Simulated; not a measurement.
# Te4CdAl2, PBE: a self-consistent calculation at fixed positions

Program: an electronic-structure code (development build), plane waves with its own PAW datasets. The cell matches entry 1537370 of the Crystallography Open Database, at 1.029 times its volume per atom.

## Input

Lengths are in Å, energies in eV and positions fractional. Keys for the starting density, mixing and convergence are left out.

```yaml
crystal:
  lattice:
    - [0.0, 6.068756, 0.0]
    - [6.068756, 0.0, 0.0]
    - [3.034378, 3.034378, -6.16366]
  atoms:
    - { symbol: Te, position: [0.375, 0.375, 0.75] }
    - { symbol: Te, position: [0.625, 0.125, 0.25] }
    - { symbol: Te, position: [0.875, 0.875, 0.75] }
    - { symbol: Te, position: [0.125, 0.625, 0.25] }
    - { symbol: Cd, position: [0.0, 0.0, 0.0] }
    - { symbol: Al, position: [0.75, 0.25, 0.5] }
    - { symbol: Al, position: [0.5, 0.5, 0.0] }
kpoints:
  mp_grid: { grid: [4, 4, 3], shift: [0.0, 0.0, 0.0] }
magnetization:
  spin_polarized: false
scf:
  occupations: { method: fermi_dirac }
  lower_state_search: "off"
hamiltonian:
  pseudopotentials: { kind: paw }
  xc: pbe
basis:
  ecutwfc: 420
```

## Result

- Free energy: -37251.8553 eV per cell, -5321.6936 eV per atom (its zero depends on the PAW datasets)
- Energy extrapolated to zero smearing: -37251.8553 eV per cell
- Valence electrons: 90
- k-points at the start of the run: 26
- Spin: not polarised

Electrons near each atom are the smooth valence density's integral over a sphere (radii in Å: Te 1.40, Cd 1.40, Al 1.40). The spheres may overlap, only waves up to 11 Å⁻¹ are summed, and the values aren't ionic charges.

| Atom | Electrons |
|---|---|
| Te 1 | 14.24 |
| Te 2 | 14.24 |
| Te 3 | 14.24 |
| Te 4 | 14.24 |
| Cd 5 | 18.98 |
| Al 6 | 2.05 |
| Al 7 | 2.04 |

Long-wave Fourier components of the smooth valence density, as its integral over the cell times exp(-iG·r), in electrons:

| h k l | d, Å | Re | Im |
|---|---|---|---|
| 0 0 1 | 6.164 | 17.9 | 0.00 |
| 0 1 0 | 5.445 | 15.7 | -1.67 |
| 0 1 1 | 5.445 | 15.7 | 1.67 |
| 1 0 0 | 5.445 | 15.7 | 1.67 |
| 1 0 1 | 5.445 | 15.7 | -1.67 |
| 1 1 1 | 4.291 | 16.0 | 0.00 |
| 1 -1 0 | 4.291 | 16.0 | 0.00 |
| 1 1 0 | 3.522 | 16.4 | 42.8 |
| 1 1 2 | 3.522 | 16.4 | -42.8 |
| 1 -1 1 | 3.522 | 16.4 | 42.8 |
| 1 -1 -1 | 3.522 | 16.4 | -42.8 |
| 0 1 2 | 3.402 | 13.8 | -0.57 |
| 0 1 -1 | 3.402 | 13.8 | 0.57 |
| 1 0 2 | 3.402 | 13.8 | 0.57 |

This state isn't known to be the ground state.
